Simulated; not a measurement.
# W3Sr2, HSE06: a self-consistent calculation at fixed positions

Program: an electronic-structure code (development build), plane waves with its own PAW datasets. The cell is a known structure type with other elements put in, at an estimated volume. It was generated, and needn't be a real material.

## Input

Lengths are in Å, energies in eV and positions fractional. Keys for the starting density, mixing and convergence are left out.

```yaml
crystal:
  lattice:
    - [-2.100963, 3.483293, 4.352264]
    - [4.201927, 0.0, 0.0]
    - [2.100963, 3.483293, -4.352264]
  atoms:
    - { symbol: W, position: [0.0, 0.0, 0.0] }
    - { symbol: W, position: [0.7032, 0.5, 0.7032] }
    - { symbol: W, position: [0.2968, 0.5, 0.2968] }
    - { symbol: Sr, position: [0.7245, 0.2245, 0.2755] }
    - { symbol: Sr, position: [0.2755, 0.7755, 0.7245] }
kpoints:
  mp_grid: { grid: [2, 3, 2], shift: [0, 0, 0] }
magnetization:
  spin_polarized: false
scf:
  occupations: { method: fermi_dirac }
hamiltonian:
  pseudopotentials: { kind: paw }
  xc: hse06
basis:
  ecutwfc: 420
```

## Result

The hybrid ran on the mesh above. Its free energy and density were then corrected to a 4×5×4 mesh, by adding the change that a PBE run showed between the two meshes.

- Free energy: -38240.2319 eV per cell, -7648.0464 eV per atom (its zero depends on the PAW datasets)
- Valence electrons: 62
- k-points at the start of the run: 6
- Spin: not polarised

Electrons near each atom are the smooth valence density's integral over a sphere (radii in Å: W 1.40, Sr 1.40). The spheres may overlap, only waves up to 11 Å⁻¹ are summed, and the values aren't ionic charges.

| Atom | Electrons |
|---|---|
| W 1 | 12.09 |
| W 2 | 12.17 |
| W 3 | 12.17 |
| Sr 4 | 8.21 |
| Sr 5 | 8.21 |

Long-wave Fourier components of the smooth valence density, as its integral over the cell times exp(-iG·r), in electrons:

| h k l | d, Å | Re | Im |
|---|---|---|---|
| 0 0 1 | 5.439 | 2.32 | 0.00 |
| 1 0 0 | 5.439 | 2.32 | 0.00 |
| 1 0 -1 | 4.352 | 17.6 | 0.00 |
| 1 -1 -1 | 3.784 | -7.24 | 0.00 |
| 0 1 0 | 3.784 | -7.25 | 0.00 |
| 0 1 1 | 3.598 | 2.56 | 0.00 |
| 1 -1 0 | 3.598 | 2.56 | 0.00 |
| 1 0 1 | 3.483 | 5.33 | 0.00 |
| 0 1 -1 | 2.773 | 18.3 | 0.00 |
| 1 1 0 | 2.773 | 18.3 | 0.00 |
| 1 -1 -2 | 2.773 | 18.3 | 0.00 |
| 2 -1 -1 | 2.773 | 18.3 | 0.00 |
| 0 0 2 | 2.720 | -12.0 | 0.00 |
| 2 0 0 | 2.720 | -12.0 | 0.00 |

This state isn't known to be the ground state.
